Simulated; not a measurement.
# Na4Mg2In, PBE: a self-consistent calculation at fixed positions

Program: an electronic-structure code (development build), plane waves with its own PAW datasets. The cell is a crystal's, with a point defect. It was generated, and needn't be a real material.

## Input

Lengths are in Å, energies in eV and positions fractional. Keys for the starting density, mixing and convergence are left out.

```yaml
crystal:
  lattice:
    - [5.027986, -0.03101, 0.042297]
    - [-2.540848, 4.424715, -0.004129]
    - [0.084575, 0.039296, 10.052259]
  atoms:
    - { symbol: Na, position: [0.36018, 0.621192, 0.596201] }
    - { symbol: Na, position: [0.677391, 0.341366, 0.06234] }
    - { symbol: Na, position: [0.310459, 0.6266, 0.90343] }
    - { symbol: Na, position: [0.690276, 0.351197, 0.411671] }
    - { symbol: Mg, position: [0.069054, 0.012134, 0.264835] }
    - { symbol: Mg, position: [0.042859, 0.001102, 0.74021] }
    - { symbol: In, position: [0.676064, 0.320031, 0.766716] }
kpoints:
  mp_grid: { grid: [4, 4, 2], shift: [0.5, 0.0, 0.0] }
magnetization:
  spin_polarized: false
scf:
  occupations: { method: fermi_dirac, width: 0.0176 }
  lower_state_search: "off"
hamiltonian:
  pseudopotentials: { kind: paw }
  xc: pbe
basis:
  ecutwfc: 420
```

## Result

- Free energy: -15390.1388 eV per cell, -2198.5913 eV per atom (its zero depends on the PAW datasets)
- Energy extrapolated to zero smearing: -15390.1340 eV per cell
- Valence electrons: 69
- k-points at the start of the run: 16
- Spin: not polarised

Electrons near each atom are the smooth valence density's integral over a sphere (radii in Å: Na 1.40, Mg 1.40, In 1.40). The spheres may overlap, only waves up to 11 Å⁻¹ are summed, and the values aren't ionic charges.

| Atom | Electrons |
|---|---|
| Na 1 | 8.28 |
| Na 2 | 8.27 |
| Na 3 | 8.30 |
| Na 4 | 8.25 |
| Mg 5 | 8.72 |
| Mg 6 | 8.88 |
| In 7 | 11.53 |

Long-wave Fourier components of the smooth valence density, as its integral over the cell times exp(-iG·r), in electrons:

| h k l | d, Å | Re | Im |
|---|---|---|---|
| 0 0 1 | 10.051 | 0.44 | 14.3 |
| 0 0 2 | 5.026 | -12.8 | 4.25 |
| 0 1 0 | 4.409 | -7.21 | -11.5 |
| 1 -1 0 | 4.391 | -2.02 | -11.2 |
| 1 0 0 | 4.344 | -2.85 | 4.13 |
| 0 1 1 | 4.049 | -4.85 | -7.45 |
| 1 -1 1 | 4.040 | -11.0 | -5.44 |
| 0 1 -1 | 4.026 | 1.91 | 4.68 |
| 1 0 1 | 4.015 | 3.03 | -4.54 |
| 1 -1 -1 | 4.008 | 3.05 | 2.54 |
| 1 0 -1 | 3.961 | -4.36 | 5.82 |
| 0 0 3 | 3.350 | 4.08 | -7.78 |
| 0 1 2 | 3.327 | -16.6 | 3.52 |
| 1 -1 2 | 3.324 | -10.9 | 4.95 |

This state isn't known to be the ground state.
